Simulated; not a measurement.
# La2B3C4, r2SCAN: a self-consistent calculation at fixed positions

Program: an electronic-structure code (development build), plane waves with its own PAW datasets. The cell is a crystal's, with a point defect. It was generated, and needn't be a real material.

## Input

Lengths are in Å, energies in eV and positions fractional. Keys for the starting density, mixing and convergence are left out.

```yaml
crystal:
  lattice:
    - [5.615695, -0.020624, 0.005713]
    - [-0.020624, 5.47345, 0.032804]
    - [0.004187, 0.02404, 4.058426]
  atoms:
    - { symbol: La, position: [0.003241, 0.997345, 0.005098] }
    - { symbol: La, position: [0.485842, 0.478359, 0.035407] }
    - { symbol: B, position: [0.371277, 0.85579, 0.493339] }
    - { symbol: B, position: [0.127967, 0.362251, 0.522153] }
    - { symbol: B, position: [0.862691, 0.633722, 0.498164] }
    - { symbol: C, position: [0.158573, 0.679892, 0.499429] }
    - { symbol: C, position: [0.360205, 0.15184, 0.494035] }
    - { symbol: C, position: [0.821541, 0.34836, 0.488239] }
    - { symbol: C, position: [0.662572, 0.841067, 0.496446] }
kpoints:
  mp_grid: { grid: [3, 4, 5], shift: [0.5, 0.0, 0.0] }
magnetization:
  spin_polarized: false
scf:
  occupations: { method: fermi_dirac }
  lower_state_search: "off"
hamiltonian:
  pseudopotentials: { kind: paw }
  xc: r2scan
total_charge: 2
basis:
  ecutwfc: 500
```

## Result

- Free energy: -14024.3415 eV per cell, -1558.2602 eV per atom (its zero depends on the PAW datasets)
- Energy extrapolated to zero smearing: -14024.2822 eV per cell
- Valence electrons: 45
- k-points at the start of the run: 31
- Spin: not polarised

Electrons near each atom are the smooth valence density's integral over a sphere (radii in Å: La 1.40, B 1.15, C 1.06). The spheres may overlap, only waves up to 11 Å⁻¹ are summed, and the values aren't ionic charges.

| Atom | Electrons |
|---|---|
| La 1 | 7.98 |
| La 2 | 8.01 |
| B 3 | 3.51 |
| B 4 | 2.98 |
| B 5 | 3.42 |
| C 6 | 4.03 |
| C 7 | 3.64 |
| C 8 | 3.67 |
| C 9 | 3.70 |

Long-wave Fourier components of the smooth valence density, as its integral over the cell times exp(-iG·r), in electrons:

| h k l | d, Å | Re | Im |
|---|---|---|---|
| 1 0 0 | 5.616 | 0.89 | -1.97 |
| 0 1 0 | 5.473 | -1.15 | 1.29 |
| 0 0 1 | 4.058 | -6.02 | -1.83 |
| 1 -1 0 | 3.934 | 6.36 | -1.42 |
| 1 1 0 | 3.905 | 5.12 | -0.47 |
| 1 0 1 | 3.292 | -0.22 | 1.27 |
| 1 0 -1 | 3.286 | -0.59 | -0.84 |
| 0 1 1 | 3.279 | 0.78 | -1.29 |
| 0 1 -1 | 3.241 | 1.02 | -2.77 |
| 1 -1 -1 | 2.835 | 11.1 | 1.13 |
| 1 1 1 | 2.828 | 11.2 | 0.83 |
| 1 -1 1 | 2.815 | 10.4 | -0.26 |
| 2 0 0 | 2.808 | 2.95 | 1.59 |
| 1 1 -1 | 2.800 | 11.0 | 2.78 |

This state isn't known to be the ground state.
